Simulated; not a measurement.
# Li7EuZn4Si4, PBE: a self-consistent calculation at fixed positions

Program: an electronic-structure code (development build), plane waves with its own PAW datasets. The cell is a crystal's, with a point defect. It was generated, and needn't be a real material.

## Input

Lengths are in Å, energies in eV and positions fractional. Keys for the starting density, mixing and convergence are left out.

```yaml
crystal:
  lattice:
    - [4.5188, 0.167854, 0.032861]
    - [-2.114034, 3.677066, -0.101763]
    - [0.127267, -0.381606, 17.628047]
  atoms:
    - { symbol: Li, position: [0.335936, 0.661312, 0.040474] }
    - { symbol: Eu, position: [0.671979, 0.347662, 0.955475] }
    - { symbol: Zn, position: [0.992726, 0.000303, 0.387802] }
    - { symbol: Zn, position: [0.001141, 0.001839, 0.613748] }
    - { symbol: Li, position: [0.326175, 0.672211, 0.542142] }
    - { symbol: Li, position: [0.668983, 0.331881, 0.456644] }
    - { symbol: Zn, position: [0.003728, 0.007972, 0.131038] }
    - { symbol: Zn, position: [0.002356, 0.991002, 0.863794] }
    - { symbol: Si, position: [0.335747, 0.667733, 0.873353] }
    - { symbol: Si, position: [0.675037, 0.33576, 0.121866] }
    - { symbol: Li, position: [0.337627, 0.669668, 0.705223] }
    - { symbol: Li, position: [0.664217, 0.326685, 0.291341] }
    - { symbol: Li, position: [0.319986, 0.669622, 0.206757] }
    - { symbol: Li, position: [0.669517, 0.339946, 0.792095] }
    - { symbol: Si, position: [0.32931, 0.659426, 0.374215] }
    - { symbol: Si, position: [0.668786, 0.333316, 0.624355] }
kpoints:
  mp_grid: { grid: [5, 5, 1], shift: [0.5, 0.5, 0.5] }
magnetization:
  spin_polarized: false
scf:
  occupations: { method: fermi_dirac }
  lower_state_search: "off"
hamiltonian:
  pseudopotentials: { kind: paw }
  xc: pbe
basis:
  ecutwfc: 420
```

## Result

- Free energy: -26015.4674 eV per cell, -1625.9667 eV per atom (its zero depends on the PAW datasets)
- Energy extrapolated to zero smearing: -26015.0176 eV per cell
- Valence electrons: 102
- k-points at the start of the run: 13
- Spin: not polarised

Electrons near each atom are the smooth valence density's integral over a sphere (radii in Å: Li 1.40, Eu 1.40, Zn 1.40, Si 1.40). The spheres may overlap, only waves up to 11 Å⁻¹ are summed, and the values aren't ionic charges.

| Atom | Electrons |
|---|---|
| Li 1 | 2.68 |
| Eu 2 | 14.88 |
| Zn 3 | 11.19 |
| Zn 4 | 11.20 |
| Li 5 | 2.59 |
| Li 6 | 2.59 |
| Zn 7 | 11.20 |
| Zn 8 | 11.34 |
| Si 9 | 3.34 |
| Si 10 | 3.24 |
| Li 11 | 2.52 |
| Li 12 | 2.51 |
| Li 13 | 2.56 |
| Li 14 | 2.67 |
| Si 15 | 3.17 |
| Si 16 | 3.18 |

Long-wave Fourier components of the smooth valence density, as its integral over the cell times exp(-iG·r), in electrons:

| h k l | d, Å | Re | Im |
|---|---|---|---|
| 0 0 1 | 17.613 | 11.0 | 4.23 |
| 0 0 2 | 8.806 | 12.0 | 6.77 |
| 0 0 3 | 5.871 | 1.93 | 7.79 |
| 0 0 4 | 4.403 | -34.7 | 8.40 |
| 1 0 0 | 4.001 | 21.7 | 8.71 |
| 1 0 -1 | 3.909 | -3.77 | 9.05 |
| 1 0 1 | 3.894 | -8.34 | 6.61 |
| 0 1 0 | 3.750 | 20.1 | -7.67 |
| 1 -1 0 | 3.740 | 21.2 | -8.42 |
| 0 1 -1 | 3.702 | -8.39 | -5.81 |
| 1 -1 1 | 3.686 | -2.07 | -9.26 |
| 1 0 -2 | 3.655 | 3.15 | 9.57 |
| 0 1 1 | 3.635 | -5.72 | -8.35 |
| 1 -1 -1 | 3.632 | -8.56 | -7.87 |

This state isn't known to be the ground state.
